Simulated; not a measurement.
# Ag4Sc4O8, PBE: a self-consistent calculation at fixed positions

Program: an electronic-structure code (development build), plane waves with its own PAW datasets. The cell is a slab in vacuum. It was generated, and needn't be a real material.

## Input

Lengths are in Å, energies in eV and positions fractional. Keys for the starting density, mixing and convergence are left out.

```yaml
crystal:
  lattice:
    - [12.372591, 0.0, 0.0]
    - [0.211611, -3.170462, 0.0]
    - [0.0, 0.0, 16.658073]
  atoms:
    - { symbol: Ag, position: [0.247333, 0.565089, 0.077427] }
    - { symbol: Ag, position: [0.254117, 0.040626, 0.239575] }
    - { symbol: Ag, position: [0.753467, 0.040776, 0.132231] }
    - { symbol: Ag, position: [0.772014, 0.519364, 0.296337] }
    - { symbol: Sc, position: [0.999294, 0.079103, 0.028927] }
    - { symbol: Sc, position: [0.008092, 0.52964, 0.194332] }
    - { symbol: Sc, position: [0.500015, 0.072847, 0.031423] }
    - { symbol: Sc, position: [0.500344, 0.574, 0.189681] }
    - { symbol: O, position: [0.081675, 0.583977, 0.074714] }
    - { symbol: O, position: [0.097182, 0.076824, 0.245165] }
    - { symbol: O, position: [0.589606, 0.042893, 0.13095] }
    - { symbol: O, position: [0.579104, 0.543917, 0.298862] }
    - { symbol: O, position: [0.418445, 0.600753, 0.085148] }
    - { symbol: O, position: [0.423473, 0.040974, 0.238908] }
    - { symbol: O, position: [0.914284, 0.094319, 0.13004] }
    - { symbol: O, position: [0.925332, 0.522499, 0.291943] }
kpoints:
  mp_grid: { grid: [2, 6, 1], shift: [0.0, 0.5, 0.0] }
magnetization:
  spin_polarized: false
scf:
  occupations: { method: fermi_dirac }
  lower_state_search: "off"
hamiltonian:
  pseudopotentials: { kind: paw }
  xc: pbe
basis:
  ecutwfc: 420
```

## Result

- Free energy: -43447.0494 eV per cell, -2715.4406 eV per atom (its zero depends on the PAW datasets)
- Energy extrapolated to zero smearing: -43446.8737 eV per cell
- Valence electrons: 168
- k-points at the start of the run: 6
- Spin: not polarised

Electrons near each atom are the smooth valence density's integral over a sphere (radii in Å: Ag 1.40, Sc 1.40, O 0.95). The spheres may overlap, only waves up to 11 Å⁻¹ are summed, and the values aren't ionic charges.

| Atom | Electrons |
|---|---|
| Ag 1 | 18.07 |
| Ag 2 | 18.18 |
| Ag 3 | 18.17 |
| Ag 4 | 18.07 |
| Sc 5 | 9.96 |
| Sc 6 | 10.23 |
| Sc 7 | 9.84 |
| Sc 8 | 10.40 |
| O 9 | 5.74 |
| O 10 | 5.67 |
| O 11 | 5.73 |
| O 12 | 5.36 |
| O 13 | 5.72 |
| O 14 | 5.66 |
| O 15 | 5.72 |
| O 16 | 5.60 |

Long-wave Fourier components of the smooth valence density, as the integral over the cell of the density times exp(-iG·r), in electrons:

| h k l | d, Å | Re | Im |
|---|---|---|---|
| 0 0 1 | 16.658 | 69.1 | -121 |
| 1 0 0 | 12.345 | 2.48 | -0.86 |
| 1 0 1 | 9.918 | 4.17 | -14.7 |
| 1 0 -1 | 9.918 | -4.67 | -11.2 |
| 0 0 2 | 8.329 | -36.8 | -61.9 |
| 1 0 2 | 6.904 | -12.3 | -8.26 |
| 1 0 -2 | 6.904 | 10.3 | -11.9 |
| 2 0 0 | 6.173 | -7.57 | 3.79 |
| 2 0 1 | 5.788 | 12.4 | 12.7 |
| 2 0 -1 | 5.788 | 4.38 | -15.3 |
| 0 0 3 | 5.553 | -4.15 | -0.94 |
| 1 0 3 | 5.064 | 3.37 | 2.77 |
| 1 0 -3 | 5.064 | 3.27 | -0.75 |
| 2 0 2 | 4.959 | 15.0 | -5.46 |

This state isn't known to be the ground state.
